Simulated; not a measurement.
# Hf2, PBE: a self-consistent calculation at fixed positions

Program: an electronic-structure code (development build), plane waves with its own PAW datasets. The cell is a known structure type with other elements put in, then strained and with its atoms displaced. It was generated, and needn't be a real material.

## Input

Lengths are in Å, energies in eV and positions fractional. Keys for the starting density, mixing and convergence are left out.

```yaml
crystal:
  lattice:
    - [1.682909, 2.913355, 0.002113]
    - [-1.686856, 2.915634, 0.005866]
    - [-0.00591, 0.007253, 5.291464]
  atoms:
    - { symbol: Hf, position: [0.352216, 0.297914, 0.254571] }
    - { symbol: Hf, position: [0.696805, 0.653492, 0.749716] }
kpoints:
  mp_grid: { grid: [6, 6, 4], shift: [0.0, 0.0, 0.0] }
magnetization:
  spin_polarized: false
scf:
  occupations: { method: fermi_dirac }
  lower_state_search: "off"
hamiltonian:
  pseudopotentials: { kind: paw }
  xc: pbe
basis:
  ecutwfc: 420
```

## Result

- Free energy: -31442.4506 eV per cell, -15721.2253 eV per atom (its zero depends on the PAW datasets)
- Energy extrapolated to zero smearing: -31442.4140 eV per cell
- Valence electrons: 52
- k-points at the start of the run: 76
- Spin: not polarised

Electrons near each atom are the smooth valence density's integral over a sphere (radii in Å: Hf 1.40). The spheres may overlap, only waves up to 11 Å⁻¹ are summed, and the values aren't ionic charges.

| Atom | Electrons |
|---|---|
| Hf 1 | 23.78 |
| Hf 2 | 23.78 |

Long-wave Fourier components of the smooth valence density, as its integral over the cell times exp(-iG·r), in electrons:

| h k l | d, Å | Re | Im |
|---|---|---|---|
| 0 0 1 | 5.291 | -0.69 | 0.01 |
| 0 1 0 | 2.919 | -14.8 | -2.27 |
| 1 0 0 | 2.916 | -15.8 | 2.45 |
| 1 1 0 | 2.914 | -20.0 | 0.03 |
| 0 0 2 | 2.646 | -31.6 | 0.85 |
| 0 1 1 | 2.559 | -27.1 | -3.80 |
| 1 1 1 | 2.556 | 25.1 | -0.37 |
| 1 0 -1 | 2.554 | 27.0 | -3.82 |
| 1 0 1 | 2.553 | -26.5 | 4.47 |
| 0 1 -1 | 2.552 | 27.4 | 4.59 |
| 1 1 -1 | 2.550 | -24.5 | -0.30 |
| 0 1 2 | 1.964 | 11.1 | 1.40 |
| 1 1 2 | 1.962 | 13.5 | -0.38 |
| 1 0 -2 | 1.960 | 10.5 | -1.34 |

This state isn't known to be the ground state.
